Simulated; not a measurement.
# CuO2H2, a composed functional: a self-consistent calculation at fixed positions

Program: an electronic-structure code (development build), plane waves with its own PAW datasets. The cell is a known structure type with other elements put in, at an estimated volume. It was generated, and needn't be a real material.

## Input

Lengths are in Å, energies in eV and positions fractional. Keys for the starting density, mixing and convergence are left out.

```yaml
crystal:
  lattice:
    - [1.60171626, 2.7742513, 0.0]
    - [-1.60171626, 2.7742513, 0.0]
    - [0.0, 0.0, 4.41580826]
  atoms:
    - { symbol: Cu, position: [0.0, 0.0, 0.0], spin: 1.0 }
    - { symbol: O, position: [0.3333, 0.3334, 0.226] }
    - { symbol: O, position: [0.6667, 0.6666, 0.774] }
    - { symbol: H, position: [0.3333, 0.3334, 0.446] }
    - { symbol: H, position: [0.6667, 0.6666, 0.554] }
kpoints:
  mp_grid: { grid: [6, 6, 4], shift: [0, 0, 0] }
magnetization:
  spin_polarized: true
scf:
  occupations: { method: fermi_dirac }
hamiltonian:
  pseudopotentials: { kind: paw }
  xc:
    exchange: pbe
    correlation: pbe
    exx: { coeff: 0.153, omega: 0.129 }
basis:
  ecutwfc: 420
```

## Result

- Free energy: -7789.4920 eV per cell, -1557.8984 eV per atom (its zero depends on the PAW datasets)
- Energy extrapolated to zero smearing: -7789.4917 eV per cell
- Valence electrons: 33
- k-points at the start of the run: 47
- Spin: collinear
- Total spin moment of the cell: about 1.0 μB

Electrons near each atom are the smooth valence density's integral over a sphere (radii in Å: Cu 1.40, O 0.95, H 0.66). The spheres may overlap, only waves up to 11 Å⁻¹ are summed, and the values aren't ionic charges. The spin moments are the program's own, from other spheres that don't overlap.

| Atom | Electrons | Spin moment, μB |
|---|---|---|
| Cu 1 | 18.64 | 0.77 |
| O 2 | 5.87 | 0.05 |
| O 3 | 5.87 | 0.05 |
| H 4 | 1.04 | 0.00 |
| H 5 | 1.04 | 0.00 |

Long-wave Fourier components of the smooth valence density, as its integral over the cell times exp(-iG·r), in electrons:

| h k l | d, Å | Re | Im |
|---|---|---|---|
| 0 0 1 | 4.416 | 16.7 | 0.00 |
| 0 1 0 | 2.774 | 9.19 | 0.00 |
| 1 0 0 | 2.774 | 9.19 | 0.00 |
| 1 1 0 | 2.774 | 9.19 | 0.00 |
| 0 1 1 | 2.349 | 5.95 | 0.00 |
| 0 1 -1 | 2.349 | 19.2 | 0.00 |
| 1 0 1 | 2.349 | 6.00 | 0.00 |
| 1 0 -1 | 2.349 | 19.1 | 0.00 |
| 1 1 1 | 2.349 | 19.1 | 0.00 |
| 1 1 -1 | 2.349 | 6.00 | 0.00 |
| 0 0 2 | 2.208 | 6.08 | 0.00 |
| 0 1 2 | 1.728 | 11.2 | 0.00 |
| 0 1 -2 | 1.728 | 13.1 | 0.00 |
| 1 0 2 | 1.728 | 11.3 | 0.00 |

This state isn't known to be the ground state.
